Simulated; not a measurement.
# Li4Te2MgN2Be2, a composed functional: a self-consistent calculation at fixed positions

Program: an electronic-structure code (development build), plane waves with its own PAW datasets. The cell is a stack of two films. It was generated, and needn't be a real material.

## Input

Lengths are in Å, energies in eV and positions fractional. Keys for the starting density, mixing and convergence are left out.

```yaml
crystal:
  lattice:
    - [3.822319, 0.013968, 0.000409]
    - [1.923254, 3.279503, -0.013895]
    - [0.001614, -0.064213, 14.886591]
  atoms:
    - { symbol: Li, position: [0.494453, 0.397969, 0.280939] }
    - { symbol: Li, position: [0.81178, 0.736747, 0.653019] }
    - { symbol: Li, position: [0.824514, 0.734568, 0.092423] }
    - { symbol: Li, position: [0.153094, 0.069619, 0.461208] }
    - { symbol: Te, position: [0.141637, 0.075515, 0.187635] }
    - { symbol: Te, position: [0.490905, 0.388443, 0.560881] }
    - { symbol: Mg, position: [0.05845, 0.499384, 0.881268] }
    - { symbol: "N", position: [0.373491, 0.838261, 0.940368] }
    - { symbol: "N", position: [0.720218, 0.164966, 0.82547] }
    - { symbol: Be, position: [0.37984, 0.846971, 0.801376] }
    - { symbol: Be, position: [0.720262, 0.183791, 0.960618] }
kpoints:
  mp_grid: { grid: [6, 6, 2], shift: [0.5, 0.0, 0.5] }
magnetization:
  spin_polarized: false
scf:
  occupations: { method: fermi_dirac, width: 0.0158 }
  lower_state_search: "off"
hamiltonian:
  pseudopotentials: { kind: paw }
  xc: { exchange: { b88: 0.57, rpbe: 0.43 }, correlation: lyp }
basis:
  ecutwfc: 420
```

## Result

- Free energy: -17690.7999 eV per cell, -1608.2545 eV per atom (its zero depends on the PAW datasets)
- Energy extrapolated to zero smearing: -17690.7982 eV per cell
- Valence electrons: 68
- k-points at the start of the run: 36
- Spin: not polarised

Electrons near each atom are the smooth valence density's integral over a sphere (radii in Å: Li 1.40, Te 1.40, Mg 1.40, N 1.02, Be 1.31). The spheres may overlap, only waves up to 11 Å⁻¹ are summed, and the values aren't ionic charges.

| Atom | Electrons |
|---|---|
| Li 1 | 2.80 |
| Li 2 | 2.85 |
| Li 3 | 2.85 |
| Li 4 | 2.71 |
| Te 5 | 14.33 |
| Te 6 | 14.32 |
| Mg 7 | 9.25 |
| N 8 | 4.67 |
| N 9 | 4.68 |
| Be 10 | 1.63 |
| Be 11 | 1.71 |

Long-wave Fourier components of the smooth valence density, as its integral over the cell times exp(-iG·r), in electrons:

| h k l | d, Å | Re | Im |
|---|---|---|---|
| 0 0 1 | 14.886 | 5.32 | 3.72 |
| 0 0 2 | 7.443 | 1.79 | -5.22 |
| 0 0 3 | 4.962 | -24.0 | 25.9 |
| 0 0 4 | 3.721 | -7.75 | 1.41 |
| 1 1 0 | 3.311 | 5.19 | -1.19 |
| 1 0 0 | 3.290 | 0.00 | -8.07 |
| 0 1 0 | 3.272 | -1.74 | -9.48 |
| 1 1 -1 | 3.235 | 3.80 | -5.72 |
| 1 1 1 | 3.229 | -22.7 | -11.4 |
| 1 0 1 | 3.216 | 5.12 | -8.07 |
| 1 0 -1 | 3.209 | 21.5 | 2.38 |
| 0 1 -1 | 3.202 | 8.95 | 19.1 |
| 0 1 1 | 3.190 | 4.49 | -5.35 |
| 1 1 -2 | 3.030 | 3.71 | 11.5 |

This state isn't known to be the ground state.
